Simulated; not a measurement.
# Dy4As3Bi, r2SCAN: a self-consistent calculation at fixed positions

Program: an electronic-structure code (development build), plane waves with its own PAW datasets. The cell is a crystal's, with a point defect. It was generated, and needn't be a real material.

## Input

Lengths are in Å, energies in eV and positions fractional. Keys for the starting density, mixing and convergence are left out.

```yaml
crystal:
  lattice:
    - [-5.973024, 3.015356, 2.914314]
    - [2.804151, -3.21315, 5.661699]
    - [2.867001, 2.942889, -0.166556]
  atoms:
    - { symbol: Dy, position: [0.004731, 0.966957, 0.990848] }
    - { symbol: Dy, position: [0.014187, 0.487908, 0.506678] }
    - { symbol: Dy, position: [0.506325, 0.739498, 0.237377] }
    - { symbol: Dy, position: [0.534235, 0.264798, 0.721943] }
    - { symbol: As, position: [0.267876, 0.373727, 0.135015] }
    - { symbol: Bi, position: [0.258207, 0.864864, 0.632022] }
    - { symbol: As, position: [0.764649, 0.113691, 0.410981] }
    - { symbol: As, position: [0.748372, 0.627306, 0.882417] }
kpoints:
  mp_grid: { grid: [3, 3, 5], shift: [0.5, 0.0, 0.5] }
magnetization:
  spin_polarized: false
scf:
  occupations: { method: fermi_dirac }
  lower_state_search: standard
hamiltonian:
  pseudopotentials: { kind: paw }
  xc: r2scan
basis:
  ecutwfc: 500
```

## Result

- Free energy: -69468.8005 eV per cell, -8683.6001 eV per atom (its zero depends on the PAW datasets)
- Energy extrapolated to zero smearing: -69468.2847 eV per cell
- Valence electrons: 140
- k-points at the start of the run: 23
- Spin: not polarised

Electrons near each atom are the smooth valence density's integral over a sphere (radii in Å: Dy 1.40, As 1.40, Bi 1.40). The spheres may overlap, only waves up to 11 Å⁻¹ are summed, and the values aren't ionic charges.

| Atom | Electrons |
|---|---|
| Dy 1 | 17.91 |
| Dy 2 | 17.83 |
| Dy 3 | 17.91 |
| Dy 4 | 17.87 |
| As 5 | 14.24 |
| Bi 6 | 13.31 |
| As 7 | 14.28 |
| As 8 | 14.39 |

Long-wave Fourier components of the smooth valence density, as its integral over the cell times exp(-iG·r), in electrons:

| h k l | d, Å | Re | Im |
|---|---|---|---|
| 0 1 0 | 6.882 | -3.39 | 3.24 |
| 1 0 0 | 6.801 | -0.76 | 3.16 |
| 1 -1 0 | 5.499 | 2.22 | 1.06 |
| 1 1 0 | 4.369 | 5.12 | 4.07 |
| 1 0 -1 | 3.954 | 5.39 | -3.71 |
| 0 0 1 | 3.892 | -1.76 | 1.61 |
| 0 1 -1 | 3.621 | -1.60 | 9.20 |
| 1 1 -1 | 3.454 | 11.3 | -7.90 |
| 0 2 0 | 3.441 | -1.08 | 6.49 |
| 1 -1 -1 | 3.404 | 2.92 | -1.05 |
| 2 0 0 | 3.401 | 11.7 | -4.89 |
| 1 -2 0 | 3.395 | 11.3 | -6.75 |
| 2 -1 0 | 3.366 | 1.09 | -0.33 |
| 0 1 1 | 3.194 | 11.9 | 9.63 |

This state isn't known to be the ground state.
